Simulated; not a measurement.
# EuIn2As2, r2SCAN: a self-consistent calculation at fixed positions

Program: an electronic-structure code (development build), plane waves with its own PAW datasets. The cell is strained, with displaced atoms. It was generated, and needn't be a real material.

## Input

Lengths are in Å, energies in eV and positions fractional. Keys for the starting density, mixing and convergence are left out.

```yaml
crystal:
  lattice:
    - [1.990703, 3.592263, -0.002624]
    - [-2.151505, 3.685102, -0.031814]
    - [0.11457, -2.467317, 8.966078]
  atoms:
    - { symbol: Eu, position: [0.455085, 0.483371, 0.478194] }
    - { symbol: In, position: [0.666878, 0.724037, 0.124689] }
    - { symbol: In, position: [0.293745, 0.303794, 0.881593] }
    - { symbol: As, position: [0.103945, 0.069247, 0.271413] }
    - { symbol: As, position: [0.86736, 0.924764, 0.725367] }
kpoints:
  mp_grid: { grid: [5, 5, 2], shift: [0.0, 0.0, 0.5] }
magnetization:
  spin_polarized: false
scf:
  occupations: { method: fermi_dirac }
  lower_state_search: standard
hamiltonian:
  pseudopotentials: { kind: paw }
  xc: r2scan
basis:
  ecutwfc: 500
```

## Result

- Free energy: -29728.6839 eV per cell, -5945.7368 eV per atom (its zero depends on the PAW datasets)
- Energy extrapolated to zero smearing: -29728.6155 eV per cell
- Valence electrons: 73
- k-points at the start of the run: 25
- Spin: not polarised

Electrons near each atom are the smooth valence density's integral over a sphere (radii in Å: Eu 1.40, In 1.40, As 1.40). The spheres may overlap, only waves up to 11 Å⁻¹ are summed, and the values aren't ionic charges.

| Atom | Electrons |
|---|---|
| Eu 1 | 14.64 |
| In 2 | 11.44 |
| In 3 | 11.39 |
| As 4 | 14.24 |
| As 5 | 14.08 |

Long-wave Fourier components of the smooth valence density, as the integral over the cell of the density times exp(-iG·r), in electrons:

| h k l | d, Å | Re | Im |
|---|---|---|---|
| 0 0 1 | 8.954 | -2.15 | -2.48 |
| 0 0 2 | 4.477 | -10.7 | 2.91 |
| 0 1 0 | 3.626 | 4.98 | -0.41 |
| 1 1 -1 | 3.607 | 6.08 | -0.95 |
| 0 1 -1 | 3.553 | 3.15 | 0.71 |
| 1 0 0 | 3.503 | -0.66 | -2.39 |
| 1 1 0 | 3.502 | 4.52 | 4.44 |
| 1 0 -1 | 3.408 | 7.69 | 0.38 |
| 1 1 -2 | 3.209 | 6.11 | 0.69 |
| 0 1 1 | 3.197 | 5.61 | 1.25 |
| 1 0 1 | 3.134 | -1.48 | 3.03 |
| 0 1 -2 | 3.053 | -44.8 | 2.40 |
| 1 1 1 | 2.999 | -42.8 | -7.38 |
| 0 0 3 | 2.985 | -10.0 | -3.01 |

This state isn't known to be the ground state. Spin polarisation was switched off, and a magnetic state may lie much lower.
